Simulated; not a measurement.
# Al2B2O6, a composed functional: a self-consistent calculation at fixed positions

Program: an electronic-structure code (development build), plane waves with its own PAW datasets. The cell is strained, with displaced atoms. It was generated, and needn't be a real material.

## Input

Lengths are in Å, energies in eV and positions fractional. Keys for the starting density, mixing and convergence are left out.

```yaml
crystal:
  lattice:
    - [4.392403, -0.003233, -0.00127]
    - [-2.199001, 3.81206, -0.003136]
    - [-2.198438, 1.267295, 4.509773]
  atoms:
    - { symbol: Al, position: [0.987497, 0.023325, 0.985036] }
    - { symbol: Al, position: [0.485579, 0.481782, 0.502975] }
    - { symbol: B, position: [0.24822, 0.766581, 0.717267] }
    - { symbol: B, position: [0.716089, 0.249397, 0.22898] }
    - { symbol: O, position: [0.914357, 0.74975, 0.736351] }
    - { symbol: O, position: [0.214234, 0.450136, 0.721081] }
    - { symbol: O, position: [0.567663, 0.089049, 0.72623] }
    - { symbol: O, position: [0.029835, 0.250871, 0.241027] }
    - { symbol: O, position: [0.726169, 0.558346, 0.238714] }
    - { symbol: O, position: [0.426503, 0.933149, 0.248663] }
kpoints:
  mp_grid: { grid: [5, 5, 4], shift: [0.5, 0.5, 0.0] }
magnetization:
  spin_polarized: false
scf:
  occupations: { method: fermi_dirac, width: 0.1171 }
  lower_state_search: "off"
hamiltonian:
  pseudopotentials: { kind: paw }
  xc: { exchange: { rpbe: 0.56, rpw86: 0.44 }, correlation: pbe }
basis:
  ecutwfc: 420
```

## Result

- Free energy: -4839.3261 eV per cell, -483.9326 eV per atom (its zero depends on the PAW datasets)
- Energy extrapolated to zero smearing: -4839.3261 eV per cell
- Valence electrons: 48
- k-points at the start of the run: 51
- Spin: not polarised

Electrons near each atom are the smooth valence density's integral over a sphere (radii in Å: Al 1.40, B 1.15, O 0.95). The spheres may overlap, only waves up to 11 Å⁻¹ are summed, and the values aren't ionic charges.

| Atom | Electrons |
|---|---|
| Al 1 | 3.78 |
| Al 2 | 4.27 |
| B 3 | 5.11 |
| B 4 | 5.75 |
| O 5 | 5.96 |
| O 6 | 6.09 |
| O 7 | 6.06 |
| O 8 | 6.05 |
| O 9 | 6.03 |
| O 10 | 6.04 |

Long-wave Fourier components of the smooth valence density, as its integral over the cell times exp(-iG·r), in electrons:

| h k l | d, Å | Re | Im |
|---|---|---|---|
| 0 0 1 | 4.510 | -1.64 | -0.09 |
| 0 1 0 | 3.670 | -0.53 | -0.59 |
| 1 -1 -1 | 3.665 | 0.41 | -0.08 |
| 1 0 0 | 3.660 | 0.26 | 1.56 |
| 1 -1 0 | 3.319 | -4.81 | 0.05 |
| 1 0 -1 | 3.317 | -2.98 | -0.36 |
| 0 1 1 | 3.317 | -3.40 | -0.54 |
| 0 1 -1 | 2.532 | 3.55 | 0.05 |
| 1 -1 -2 | 2.528 | 4.15 | -0.80 |
| 1 0 1 | 2.526 | 3.80 | 1.92 |
| 0 0 2 | 2.255 | -22.5 | -4.42 |
| 1 0 -2 | 2.207 | -0.08 | -1.13 |
| 1 -1 1 | 2.206 | 0.66 | -0.50 |
| 0 1 2 | 2.204 | -0.18 | 0.94 |

This state isn't known to be the ground state.
